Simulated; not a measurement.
# P2CeH2O6, r2SCAN: a self-consistent calculation at fixed positions

Program: an electronic-structure code (development build), plane waves with its own PAW datasets. The cell is disordered. It was generated, and needn't be a real material.

## Input

Lengths are in Å, energies in eV and positions fractional. Keys for the starting density, mixing and convergence are left out.

```yaml
crystal:
  lattice:
    - [6.057039, -0.3575, 0.397031]
    - [-1.134608, 5.526876, -0.524116]
    - [-1.357662, 0.78007, 4.918493]
  atoms:
    - { symbol: P, position: [0.76892, 0.503227, 0.274229] }
    - { symbol: P, position: [0.393996, 0.127398, 0.316476] }
    - { symbol: Ce, position: [0.778787, 0.045512, 0.906642] }
    - { symbol: H, position: [0.281812, 0.658017, 0.816656] }
    - { symbol: H, position: [0.027985, 0.346461, 0.525179] }
    - { symbol: O, position: [0.399948, 0.565647, 0.354858] }
    - { symbol: O, position: [0.051101, 0.85883, 0.440142] }
    - { symbol: O, position: [0.426429, 0.411201, 0.936954] }
    - { symbol: O, position: [0.109624, 0.616386, 0.077553] }
    - { symbol: O, position: [0.661187, 0.536652, 0.680969] }
    - { symbol: O, position: [0.249, 0.106517, 0.719701] }
kpoints:
  mp_grid: { grid: [3, 4, 4], shift: [0.0, 0.0, 0.0] }
magnetization:
  spin_polarized: false
scf:
  occupations: { method: tetrahedron }
  lower_state_search: standard
hamiltonian:
  pseudopotentials: { kind: paw }
  xc: r2scan
basis:
  ecutwfc: 500
```

## Result

- Free energy: -11526.2381 eV per cell, -1047.8398 eV per atom (its zero depends on the PAW datasets)
- Valence electrons: 60
- k-points at the start of the run: 26
- Spin: not polarised

Electrons near each atom are the smooth valence density's integral over a sphere (radii in Å: P 1.39, Ce 1.40, H 0.66, O 0.95). The spheres may overlap, only waves up to 11 Å⁻¹ are summed, and the values aren't ionic charges.

| Atom | Electrons |
|---|---|
| P 1 | 3.87 |
| P 2 | 3.73 |
| Ce 3 | 8.95 |
| H 4 | 0.35 |
| H 5 | 0.47 |
| O 6 | 5.21 |
| O 7 | 5.30 |
| O 8 | 5.28 |
| O 9 | 5.28 |
| O 10 | 5.31 |
| O 11 | 5.26 |

Long-wave Fourier components of the smooth valence density, as its integral over the cell times exp(-iG·r), in electrons:

| h k l | d, Å | Re | Im |
|---|---|---|---|
| 1 0 0 | 5.763 | -2.78 | -3.05 |
| 0 1 0 | 5.457 | -5.49 | 0.32 |
| 0 0 1 | 5.039 | 2.26 | 2.48 |
| 1 -1 0 | 4.564 | 9.25 | -6.54 |
| 1 0 -1 | 4.203 | 3.91 | 5.38 |
| 0 1 1 | 3.819 | 5.42 | 1.56 |
| 1 -1 -1 | 3.776 | -5.67 | 1.61 |
| 0 1 -1 | 3.595 | -7.76 | -9.29 |
| 1 1 0 | 3.550 | 9.34 | 7.08 |
| 1 0 1 | 3.484 | -4.69 | -0.19 |
| 1 -1 1 | 3.091 | -3.03 | 13.9 |
| 1 1 -1 | 3.011 | -7.23 | 12.7 |
| 2 0 0 | 2.882 | -3.04 | -0.10 |
| 2 -1 0 | 2.855 | -12.2 | -3.86 |

This state isn't known to be the ground state.
